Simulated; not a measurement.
# B2Ag2Ba, PBE: a self-consistent calculation at fixed positions

Program: an electronic-structure code (development build), plane waves with its own PAW datasets. The cell is a known structure type with other elements put in, then strained and with its atoms displaced. It was generated, and needn't be a real material.

## Input

Lengths are in Å, energies in eV and positions fractional. Keys for the starting density, mixing and convergence are left out.

```yaml
crystal:
  lattice:
    - [0.090591, 4.422337, 0.008256]
    - [4.291317, 0.090591, 0.033728]
    - [2.151592, 2.246829, -4.996959]
  atoms:
    - { symbol: B, position: [0.3622, 0.350301, 0.254603] }
    - { symbol: B, position: [0.635036, 0.643462, 0.725989] }
    - { symbol: Ag, position: [0.789318, 0.264881, 0.456309] }
    - { symbol: Ag, position: [0.220669, 0.756247, 0.507357] }
    - { symbol: Ba, position: [0.024508, 0.024014, 0.974109] }
kpoints:
  mp_grid: { grid: [5, 5, 4], shift: [0.5, 0.5, 0.0] }
magnetization:
  spin_polarized: false
scf:
  occupations: { method: fermi_dirac }
  lower_state_search: "off"
hamiltonian:
  pseudopotentials: { kind: paw }
  xc: pbe
basis:
  ecutwfc: 420
```

## Result

- Free energy: -21439.0018 eV per cell, -4287.8004 eV per atom (its zero depends on the PAW datasets)
- Energy extrapolated to zero smearing: -21438.9488 eV per cell
- Valence electrons: 54
- k-points at the start of the run: 51
- Spin: not polarised

Electrons near each atom are the smooth valence density's integral over a sphere (radii in Å: B 1.15, Ag 1.40, Ba 1.40). The spheres may overlap, only waves up to 11 Å⁻¹ are summed, and the values aren't ionic charges.

| Atom | Electrons |
|---|---|
| B 1 | 2.32 |
| B 2 | 2.28 |
| Ag 3 | 18.15 |
| Ag 4 | 18.15 |
| Ba 5 | 7.42 |

Long-wave Fourier components of the smooth valence density, as its integral over the cell times exp(-iG·r), in electrons:

| h k l | d, Å | Re | Im |
|---|---|---|---|
| 0 0 1 | 5.018 | -25.8 | -2.61 |
| 1 0 0 | 4.050 | 9.12 | -1.04 |
| 1 0 1 | 4.040 | 0.97 | -0.28 |
| 0 1 0 | 3.966 | 1.99 | -0.77 |
| 0 1 1 | 3.921 | -1.61 | -0.36 |
| 1 1 1 | 3.143 | -19.5 | -0.69 |
| 1 -1 0 | 3.016 | -18.8 | -0.91 |
| 1 1 0 | 2.680 | 24.4 | -3.00 |
| 1 0 -1 | 2.671 | -4.20 | 0.31 |
| 1 0 2 | 2.663 | 1.79 | 0.18 |
| 0 1 -1 | 2.658 | 8.40 | -1.64 |
| 1 1 2 | 2.647 | 25.2 | 3.02 |
| 0 1 2 | 2.618 | 10.3 | 1.69 |
| 1 -1 1 | 2.595 | 24.3 | 3.70 |

This state isn't known to be the ground state.
